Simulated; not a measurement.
# Mg2Se6Si2, PBE: a self-consistent calculation at fixed positions

Program: an electronic-structure code (development build), plane waves with its own PAW datasets. The cell is a known structure type with other elements put in, then strained and with its atoms displaced. It was generated, and needn't be a real material.

## Input

Lengths are in Å, energies in eV and positions fractional. Keys for the starting density, mixing and convergence are left out.

```yaml
crystal:
  lattice:
    - [6.407285, -0.097108, 0.00678]
    - [-3.287741, 5.7141, 0.047427]
    - [0.063192, -3.71535, 6.594839]
  atoms:
    - { symbol: Mg, position: [0.177346, 0.323572, 0.509629] }
    - { symbol: Mg, position: [0.848631, 0.674294, 0.491391] }
    - { symbol: Se, position: [0.40927, 0.166684, 0.250676] }
    - { symbol: Se, position: [0.093406, 0.522126, 0.252833] }
    - { symbol: Se, position: [0.739695, 0.832642, 0.238347] }
    - { symbol: Se, position: [0.59808, 0.830838, 0.740029] }
    - { symbol: Se, position: [0.899097, 0.519641, 0.765024] }
    - { symbol: Se, position: [0.269805, 0.156968, 0.760199] }
    - { symbol: Si, position: [0.458152, 0.905926, 0.337092] }
    - { symbol: Si, position: [0.556402, 0.100377, 0.650019] }
kpoints:
  mp_grid: { grid: [4, 4, 3], shift: [0.5, 0.5, 0.0] }
magnetization:
  spin_polarized: false
scf:
  occupations: { method: fermi_dirac }
  lower_state_search: "off"
hamiltonian:
  pseudopotentials: { kind: paw }
  xc: pbe
basis:
  ecutwfc: 420
```

## Result

- Free energy: -37938.4426 eV per cell, -3793.8443 eV per atom (its zero depends on the PAW datasets)
- Energy extrapolated to zero smearing: -37938.3019 eV per cell
- Valence electrons: 124
- k-points at the start of the run: 24
- Spin: not polarised

Electrons near each atom are the smooth valence density's integral over a sphere (radii in Å: Mg 1.40, Se 1.40, Si 1.40). The spheres may overlap, only waves up to 11 Å⁻¹ are summed, and the values aren't ionic charges.

| Atom | Electrons |
|---|---|
| Mg 1 | 8.85 |
| Mg 2 | 8.98 |
| Se 3 | 15.10 |
| Se 4 | 15.09 |
| Se 5 | 15.15 |
| Se 6 | 15.05 |
| Se 7 | 15.02 |
| Se 8 | 15.15 |
| Si 9 | 4.21 |
| Si 10 | 4.11 |

Long-wave Fourier components of the smooth valence density, as its integral over the cell times exp(-iG·r), in electrons:

| h k l | d, Å | Re | Im |
|---|---|---|---|
| 0 0 1 | 6.628 | -19.2 | -0.18 |
| 1 -1 0 | 5.443 | 5.81 | -5.73 |
| 0 1 -1 | 5.420 | 1.82 | -0.72 |
| 1 0 0 | 5.321 | 0.88 | 0.66 |
| 0 1 0 | 4.960 | -2.88 | 4.04 |
| 1 -1 1 | 4.897 | -0.84 | 1.44 |
| 1 0 -1 | 4.793 | -0.50 | 1.83 |
| 1 -1 -1 | 3.744 | -9.82 | -3.02 |
| 1 0 1 | 3.710 | -8.11 | 0.32 |
| 0 1 -2 | 3.702 | -9.15 | -0.28 |
| 0 0 2 | 3.314 | -55.0 | 0.87 |
| 1 -2 1 | 3.296 | -12.1 | -3.38 |
| 0 1 1 | 3.283 | 6.63 | 0.08 |
| 1 -1 2 | 3.241 | 12.5 | 0.81 |

This state isn't known to be the ground state.
